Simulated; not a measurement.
# Ru4Ge8Pr4, PBE: a self-consistent calculation at fixed positions

Program: an electronic-structure code (development build), plane waves with its own PAW datasets. The cell is a known structure type with other elements put in, then strained and with its atoms displaced. It was generated, and needn't be a real material.

## Input

Lengths are in Å, energies in eV and positions fractional. Keys for the starting density, mixing and convergence are left out.

```yaml
crystal:
  lattice:
    - [-0.03899, 0.014242, 8.859232]
    - [4.2916, -0.011049, -0.018845]
    - [2.144616, 7.988137, -4.426155]
  atoms:
    - { symbol: Ru, position: [0.399265, 0.352464, 0.288568] }
    - { symbol: Ru, position: [0.095146, 0.672636, 0.692999] }
    - { symbol: Ru, position: [0.602191, 0.65234, 0.707419] }
    - { symbol: Ru, position: [0.873794, 0.371691, 0.254312] }
    - { symbol: Ge, position: [0.629753, 0.179077, 0.594935] }
    - { symbol: Ge, position: [0.04796, 0.830059, 0.40179] }
    - { symbol: Ge, position: [0.353138, 0.781957, 0.414619] }
    - { symbol: Ge, position: [0.921816, 0.232128, 0.589153] }
    - { symbol: Ge, position: [0.552651, 0.448837, 0.138615] }
    - { symbol: Ge, position: [0.430064, 0.566138, 0.867603] }
    - { symbol: Pr, position: [0.244283, 0.019657, 0.985598] }
    - { symbol: Pr, position: [0.755082, 0.968337, 0.050123] }
    - { symbol: Ge, position: [0.080404, 0.422548, 0.134754] }
    - { symbol: Ge, position: [0.947784, 0.553701, 0.863956] }
    - { symbol: Pr, position: [0.754582, 0.802164, 0.435975] }
    - { symbol: Pr, position: [0.287508, 0.185713, 0.558435] }
kpoints:
  mp_grid: { grid: [3, 4, 3], shift: [0.0, 0.5, 0.0] }
magnetization:
  spin_polarized: false
scf:
  occupations: { method: fermi_dirac }
  lower_state_search: "off"
hamiltonian:
  pseudopotentials: { kind: paw }
  xc: pbe
basis:
  ecutwfc: 420
```

## Result

- Free energy: -85616.9971 eV per cell, -5351.0623 eV per atom (its zero depends on the PAW datasets)
- Energy extrapolated to zero smearing: -85616.3098 eV per cell
- Valence electrons: 228
- k-points at the start of the run: 18
- Spin: not polarised

Electrons near each atom are the smooth valence density's integral over a sphere (radii in Å: Ru 1.40, Ge 1.40, Pr 1.40). The spheres may overlap, only waves up to 11 Å⁻¹ are summed, and the values aren't ionic charges.

| Atom | Electrons |
|---|---|
| Ru 1 | 15.39 |
| Ru 2 | 15.43 |
| Ru 3 | 15.29 |
| Ru 4 | 15.41 |
| Ge 5 | 13.34 |
| Ge 6 | 13.39 |
| Ge 7 | 13.31 |
| Ge 8 | 13.34 |
| Ge 9 | 13.52 |
| Ge 10 | 13.30 |
| Pr 11 | 10.45 |
| Pr 12 | 10.57 |
| Ge 13 | 13.31 |
| Ge 14 | 13.24 |
| Pr 15 | 10.74 |
| Pr 16 | 10.65 |

Long-wave Fourier components of the smooth valence density, as its integral over the cell times exp(-iG·r), in electrons:

| h k l | d, Å | Re | Im |
|---|---|---|---|
| 0 0 1 | 8.001 | -21.5 | -4.11 |
| 1 0 0 | 7.761 | 4.05 | 0.58 |
| 1 0 -1 | 7.740 | 0.96 | -1.13 |
| 1 0 1 | 4.576 | -5.72 | -1.87 |
| 1 0 -2 | 4.563 | -18.4 | -4.50 |
| 2 0 -1 | 4.429 | -18.6 | -10.1 |
| 0 1 0 | 4.150 | -34.7 | 2.09 |
| 0 1 1 | 4.140 | -44.7 | -2.44 |
| 0 0 2 | 4.000 | -4.44 | -10.6 |
| 2 0 0 | 3.880 | 23.2 | 6.36 |
| 1 -1 -1 | 3.876 | 11.1 | 12.2 |
| 2 0 -2 | 3.870 | 19.8 | 0.98 |
| 1 1 0 | 3.849 | 10.3 | 2.30 |
| 1 -1 0 | 3.496 | -5.09 | -2.34 |

This state isn't known to be the ground state.
